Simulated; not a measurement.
# Te2RuSc6, r2SCAN: a self-consistent calculation at fixed positions

Program: an electronic-structure code (development build), plane waves with its own PAW datasets. The cell is a known structure type with other elements put in, at an estimated volume. It was generated, and needn't be a real material.

## Input

Lengths are in Å, energies in eV and positions fractional. Keys for the starting density, mixing and convergence are left out.

```yaml
crystal:
  lattice:
    - [7.576352, 0.0, 0.0]
    - [-3.788176, 6.561317, 0.0]
    - [0.0, 0.0, 3.83834]
  atoms:
    - { symbol: Te, position: [0.3333, 0.6667, 0.0] }
    - { symbol: Te, position: [0.6667, 0.3333, 0.0] }
    - { symbol: Ru, position: [0.0, 0.0, 0.5] }
    - { symbol: Sc, position: [0.6126, 0.0, 0.5] }
    - { symbol: Sc, position: [0.3874, 0.3874, 0.5] }
    - { symbol: Sc, position: [0.0, 0.6126, 0.5] }
    - { symbol: Sc, position: [0.2386, 0.0, 0.0] }
    - { symbol: Sc, position: [0.7614, 0.7614, 0.0] }
    - { symbol: Sc, position: [0.0, 0.2386, 0.0] }
kpoints:
  mp_grid: { grid: [3, 3, 5], shift: [0.0, 0.0, 0.0] }
magnetization:
  spin_polarized: false
scf:
  occupations: { method: methfessel_paxton, width: 0.0631 }
  lower_state_search: "off"
hamiltonian:
  pseudopotentials: { kind: paw }
  xc: r2scan
basis:
  ecutwfc: 500
```

## Result

- Free energy: -32730.9903 eV per cell, -3636.7767 eV per atom (its zero depends on the PAW datasets)
- Energy extrapolated to zero smearing: -32730.9924 eV per cell
- Valence electrons: 114
- k-points at the start of the run: 12
- Spin: not polarised

Electrons near each atom are the smooth valence density's integral over a sphere (radii in Å: Te 1.40, Ru 1.40, Sc 1.40). The spheres may overlap, only waves up to 11 Å⁻¹ are summed, and the values aren't ionic charges.

| Atom | Electrons |
|---|---|
| Te 1 | 14.34 |
| Te 2 | 14.34 |
| Ru 3 | 15.38 |
| Sc 4 | 9.51 |
| Sc 5 | 9.51 |
| Sc 6 | 9.51 |
| Sc 7 | 9.69 |
| Sc 8 | 9.69 |
| Sc 9 | 9.69 |

Long-wave Fourier components of the smooth valence density, as its integral over the cell times exp(-iG·r), in electrons:

| h k l | d, Å | Re | Im |
|---|---|---|---|
| 0 1 0 | 6.561 | 6.39 | 0.00 |
| 1 0 0 | 6.561 | 6.39 | 0.00 |
| 1 -1 0 | 6.561 | 6.38 | 0.00 |
| 0 0 1 | 3.838 | 10.7 | 0.00 |
| 1 1 0 | 3.788 | 17.3 | 3.25 |
| 1 -2 0 | 3.788 | 17.3 | 3.25 |
| 2 -1 0 | 3.788 | 17.3 | -3.25 |
| 0 1 1 | 3.313 | -9.40 | 0.00 |
| 0 1 -1 | 3.313 | -9.40 | 0.00 |
| 1 0 1 | 3.313 | -9.40 | 0.00 |
| 1 0 -1 | 3.313 | -9.40 | 0.00 |
| 1 -1 1 | 3.313 | -9.41 | 0.00 |
| 1 -1 -1 | 3.313 | -9.41 | 0.00 |
| 0 2 0 | 3.281 | 2.41 | 0.00 |

This state isn't known to be the ground state.
